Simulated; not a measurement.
# Eu2Ir4, HSE06: a self-consistent calculation at fixed positions

Program: an electronic-structure code (development build), plane waves with its own PAW datasets. The cell is a known structure type with other elements put in, at an estimated volume. It was generated, and needn't be a real material.

## Input

Lengths are in Å, energies in eV and positions fractional. Keys for the starting density, mixing and convergence are left out.

```yaml
crystal:
  lattice:
    - [0.0, 3.894203, 3.894203]
    - [3.894203, 0.0, 3.894203]
    - [3.894203, 3.894203, 0.0]
  atoms:
    - { symbol: Eu, position: [0.0, 0.0, 0.0], spin: 7.0 }
    - { symbol: Eu, position: [0.25, 0.25, 0.25], spin: 7.0 }
    - { symbol: Ir, position: [0.625, 0.625, 0.625], spin: 1.0 }
    - { symbol: Ir, position: [0.125, 0.625, 0.625], spin: 1.0 }
    - { symbol: Ir, position: [0.625, 0.625, 0.125], spin: 1.0 }
    - { symbol: Ir, position: [0.625, 0.125, 0.625], spin: 1.0 }
kpoints:
  mp_grid: { grid: [2, 2, 2], shift: [0, 0, 0] }
magnetization:
  spin_polarized: true
scf:
  occupations: { method: fermi_dirac }
hamiltonian:
  pseudopotentials: { kind: paw }
  xc: hse06
basis:
  ecutwfc: 420
```

## Result

The hybrid ran on the mesh above. Its free energy and density were then corrected to a 4×4×4 mesh, by adding the change that a PBE run showed between the two meshes.

- Free energy: -65287.9603 eV per cell, -10881.3267 eV per atom (its zero depends on the PAW datasets)
- Valence electrons: 102
- k-points at the start of the run: 3
- Spin: collinear
- Total spin moment of the cell: about 12.7 μB

Electrons near each atom are the smooth valence density's integral over a sphere (radii in Å: Eu 1.40, Ir 1.40). The spheres may overlap, only waves up to 11 Å⁻¹ are summed, and the values aren't ionic charges. The spin moments are the program's own, from other spheres that don't overlap.

| Atom | Electrons | Spin moment, μB |
|---|---|---|
| Eu 1 | 14.92 | 6.95 |
| Eu 2 | 14.92 | 6.95 |
| Ir 3 | 15.94 | -0.61 |
| Ir 4 | 15.94 | -0.61 |
| Ir 5 | 15.94 | -0.61 |
| Ir 6 | 15.94 | -0.61 |

Long-wave Fourier components of the smooth valence density, as its integral over the cell times exp(-iG·r), in electrons:

| h k l | d, Å | Re | Im |
|---|---|---|---|
| 0 0 1 | 4.497 | -5.92 | 5.92 |
| 0 1 0 | 4.497 | -5.92 | 5.92 |
| 1 0 0 | 4.497 | -5.92 | 5.92 |
| 1 1 1 | 4.497 | -5.92 | -5.92 |
| 0 1 -1 | 2.754 | 17.9 | 0.00 |
| 1 0 -1 | 2.754 | 17.9 | 0.00 |
| 1 1 2 | 2.754 | 17.9 | 0.00 |
| 1 2 1 | 2.754 | 17.9 | 0.00 |
| 1 -1 0 | 2.754 | 17.9 | 0.00 |
| 2 1 1 | 2.754 | 17.9 | 0.00 |
| 0 1 2 | 2.348 | 18.1 | 18.1 |
| 0 2 1 | 2.348 | 18.1 | 18.1 |
| 1 0 2 | 2.348 | 18.1 | 18.1 |
| 1 1 -1 | 2.348 | 18.1 | -18.1 |

This state isn't known to be the ground state.
